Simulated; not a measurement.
# Hg6Y2, a composed functional: a self-consistent calculation at fixed positions

Program: an electronic-structure code (development build), plane waves with its own PAW datasets. The cell is a known structure type with other elements put in, then strained and with its atoms displaced. It was generated, and needn't be a real material.

## Input

Lengths are in Å, energies in eV and positions fractional. Keys for the starting density, mixing and convergence are left out.

```yaml
crystal:
  lattice:
    - [3.604949, 5.705973, -0.027711]
    - [3.654772, -5.738278, -0.109681]
    - [0.094345, -0.036496, -4.80064]
  atoms:
    - { symbol: Hg, position: [0.835298, 0.163827, 0.742921] }
    - { symbol: Hg, position: [0.197305, 0.839783, 0.207918] }
    - { symbol: "Y", position: [0.341491, 0.673981, 0.710678] }
    - { symbol: "Y", position: [0.625395, 0.377166, 0.290702] }
    - { symbol: Hg, position: [0.296208, 0.095778, 0.790606] }
    - { symbol: Hg, position: [0.673172, 0.853922, 0.281157] }
    - { symbol: Hg, position: [0.135283, 0.305264, 0.285018] }
    - { symbol: Hg, position: [0.820639, 0.647837, 0.762487] }
kpoints:
  mp_grid: { grid: [3, 3, 4], shift: [0.0, 0.5, 0.5] }
magnetization:
  spin_polarized: false
scf:
  occupations: { method: gaussian, width: 0.0269 }
  lower_state_search: "off"
hamiltonian:
  pseudopotentials: { kind: paw }
  xc: { exchange: { rpbe: 0.79, rpw86: 0.21 }, correlation: pbe }
basis:
  ecutwfc: 420
```

## Result

- Free energy: -90777.5724 eV per cell, -11347.1965 eV per atom (its zero depends on the PAW datasets)
- Energy extrapolated to zero smearing: -90777.5711 eV per cell
- Valence electrons: 142
- k-points at the start of the run: 18
- Spin: not polarised

Electrons near each atom are the smooth valence density's integral over a sphere (radii in Å: Hg 1.40, Y 1.40). The spheres may overlap, only waves up to 11 Å⁻¹ are summed, and the values aren't ionic charges.

| Atom | Electrons |
|---|---|
| Hg 1 | 18.58 |
| Hg 2 | 18.73 |
| Y 3 | 8.83 |
| Y 4 | 8.79 |
| Hg 5 | 18.71 |
| Hg 6 | 18.64 |
| Hg 7 | 18.60 |
| Hg 8 | 18.63 |

Long-wave Fourier components of the smooth valence density, as its integral over the cell times exp(-iG·r), in electrons:

| h k l | d, Å | Re | Im |
|---|---|---|---|
| 0 1 0 | 6.151 | 16.9 | 3.06 |
| 1 0 0 | 6.104 | 9.70 | -1.27 |
| 1 -1 0 | 5.721 | 5.87 | -0.30 |
| 0 0 1 | 4.798 | -1.73 | 0.71 |
| 0 1 1 | 3.859 | 14.4 | 3.84 |
| 1 0 1 | 3.818 | -12.3 | -3.30 |
| 1 0 -1 | 3.728 | 15.5 | -9.89 |
| 0 1 -1 | 3.711 | -3.55 | 2.34 |
| 1 -1 -1 | 3.703 | -18.6 | -10.0 |
| 1 -1 1 | 3.650 | 13.9 | -16.0 |
| 1 1 0 | 3.628 | -11.8 | -18.6 |
| 1 -2 0 | 3.388 | -20.3 | 5.59 |
| 2 -1 0 | 3.365 | -16.9 | 11.6 |
| 0 2 0 | 3.075 | -26.5 | -2.45 |

This state isn't known to be the ground state.
